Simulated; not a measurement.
# Li2IrCr, r2SCAN0: a self-consistent calculation at fixed positions

Program: an electronic-structure code (development build), plane waves with its own PAW datasets. The cell is a known structure type with other elements put in, then strained and with its atoms displaced. It was generated, and needn't be a real material.

## Input

Lengths are in Å, energies in eV and positions fractional. Keys for the starting density, mixing and convergence are left out.

```yaml
crystal:
  lattice:
    - [0.066072, 3.020132, 2.979129]
    - [3.042958, 0.027062, 3.018139]
    - [3.040368, 3.056552, 0.029652]
  atoms:
    - { symbol: Li, position: [0.758166, 0.765246, 0.669545] }
    - { symbol: Li, position: [0.249095, 0.254482, 0.23561] }
    - { symbol: Ir, position: [0.548365, 0.440908, 0.485889], spin: 1.0 }
    - { symbol: Cr, position: [0.959319, 0.076118, 0.936306], spin: 3.0 }
kpoints:
  mp_grid: { grid: [3, 3, 3], shift: [0, 0, 0] }
magnetization:
  spin_polarized: true
scf:
  occupations: { method: fermi_dirac }
hamiltonian:
  pseudopotentials: { kind: paw }
  xc: r2scan0
basis:
  ecutwfc: 500
```

## Result

The hybrid ran on the mesh above. Its free energy and density were then corrected to a 5×5×5 mesh, by adding the change that an r2SCAN run showed between the two meshes.

- Free energy: -15735.2120 eV per cell, -3933.8030 eV per atom (its zero depends on the PAW datasets)
- Valence electrons: 37
- k-points at the start of the run: 14
- Spin: collinear
- Total spin moment of the cell: about 4.3 μB

Electrons near each atom are the smooth valence density's integral over a sphere (radii in Å: Li 1.40, Ir 1.40, Cr 1.40). The spheres may overlap, only waves up to 11 Å⁻¹ are summed, and the values aren't ionic charges. The spin moments are the program's own, from other spheres that don't overlap.

| Atom | Electrons | Spin moment, μB |
|---|---|---|
| Li 1 | 3.39 | 0.03 |
| Li 2 | 3.38 | 0.04 |
| Ir 3 | 16.00 | -0.11 |
| Cr 4 | 13.11 | 3.64 |

Long-wave Fourier components of the smooth valence density, as its integral over the cell times exp(-iG·r), in electrons:

| h k l | d, Å | Re | Im |
|---|---|---|---|
| 1 1 1 | 3.518 | -0.67 | 0.16 |
| 0 1 0 | 3.476 | -1.40 | -8.97 |
| 0 0 1 | 3.471 | -2.76 | 2.77 |
| 1 0 0 | 3.416 | -0.80 | 6.00 |
| 1 0 1 | 3.024 | 13.7 | 2.53 |
| 0 1 1 | 3.007 | 14.7 | 2.86 |
| 1 1 0 | 2.983 | 15.3 | -1.07 |
| 1 1 2 | 2.155 | 14.9 | 6.94 |
| 1 2 1 | 2.143 | 15.4 | 1.55 |
| 0 1 -1 | 2.127 | 13.4 | -4.77 |
| 2 1 1 | 2.120 | 15.7 | 2.64 |
| 1 -1 0 | 2.110 | 13.1 | 0.98 |
| 1 0 -1 | 2.094 | 15.5 | -4.32 |
| 1 2 2 | 1.835 | 1.36 | -2.50 |

This state isn't known to be the ground state.
